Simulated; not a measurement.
# Mg8Ca4, PBE: a self-consistent calculation at fixed positions

Program: an electronic-structure code (development build), plane waves with its own PAW datasets. The cell is a slab in vacuum. It was generated, and needn't be a real material.

## Input

Lengths are in Å, energies in eV and positions fractional. Keys for the starting density, mixing and convergence are left out.

```yaml
crystal:
  lattice:
    - [14.907916, 0.0, 0.0]
    - [-0.045996, -6.235482, 0.0]
    - [0.0, 0.0, 13.137399]
  atoms:
    - { symbol: Mg, position: [0.24611, 0.440386, 0.25337] }
    - { symbol: Mg, position: [0.747963, 0.937995, 0.258394] }
    - { symbol: Mg, position: [0.813678, 0.713051, 0.067526] }
    - { symbol: Mg, position: [0.267825, 0.460854, 0.025402] }
    - { symbol: Mg, position: [0.817294, 0.226411, 0.07248] }
    - { symbol: Mg, position: [0.404747, 0.701589, 0.164351] }
    - { symbol: Mg, position: [0.94573, 0.936346, 0.207497] }
    - { symbol: Mg, position: [0.403287, 0.200028, 0.166293] }
    - { symbol: Ca, position: [0.032683, 0.430999, 0.105619] }
    - { symbol: Ca, position: [0.633206, 0.45622, 0.192302] }
    - { symbol: Ca, position: [0.600235, 0.950026, 0.025735] }
    - { symbol: Ca, position: [0.183256, 0.960017, 0.116437] }
kpoints:
  mp_grid: { grid: [2, 3, 1], shift: [0.5, 0.5, 0.0] }
magnetization:
  spin_polarized: false
scf:
  occupations: { method: fermi_dirac }
  lower_state_search: "off"
hamiltonian:
  pseudopotentials: { kind: paw }
  xc: pbe
basis:
  ecutwfc: 420
```

## Result

- Free energy: -22650.9107 eV per cell, -1887.5759 eV per atom (its zero depends on the PAW datasets)
- Energy extrapolated to zero smearing: -22650.6937 eV per cell
- Valence electrons: 120
- k-points at the start of the run: 3
- Spin: not polarised

Electrons near each atom are the smooth valence density's integral over a sphere (radii in Å: Mg 1.40, Ca 1.40). The spheres may overlap, only waves up to 11 Å⁻¹ are summed, and the values aren't ionic charges.

| Atom | Electrons |
|---|---|
| Mg 1 | 8.77 |
| Mg 2 | 8.77 |
| Mg 3 | 8.80 |
| Mg 4 | 8.78 |
| Mg 5 | 8.79 |
| Mg 6 | 8.78 |
| Mg 7 | 8.78 |
| Mg 8 | 8.78 |
| Ca 9 | 8.30 |
| Ca 10 | 8.29 |
| Ca 11 | 8.28 |
| Ca 12 | 8.29 |

Long-wave Fourier components of the smooth valence density, as its integral over the cell times exp(-iG·r), in electrons:

| h k l | d, Å | Re | Im |
|---|---|---|---|
| 1 0 0 | 14.908 | -0.88 | 2.45 |
| 0 0 1 | 13.137 | 66.5 | -78.4 |
| 1 0 1 | 9.856 | 0.78 | 2.22 |
| 1 0 -1 | 9.856 | 0.41 | 0.94 |
| 2 0 0 | 7.454 | -22.3 | 11.1 |
| 0 0 2 | 6.569 | -9.93 | -61.3 |
| 2 0 1 | 6.483 | -0.12 | 17.6 |
| 2 0 -1 | 6.483 | -20.0 | -5.78 |
| 0 1 0 | 6.236 | -0.75 | 0.19 |
| 1 0 2 | 6.011 | 1.89 | 1.37 |
| 1 0 -2 | 6.011 | 4.95 | 5.06 |
| 1 -1 0 | 5.768 | 11.5 | 19.8 |
| 1 1 0 | 5.737 | -5.47 | 19.7 |
| 0 1 1 | 5.633 | -2.07 | -1.84 |

This state isn't known to be the ground state.
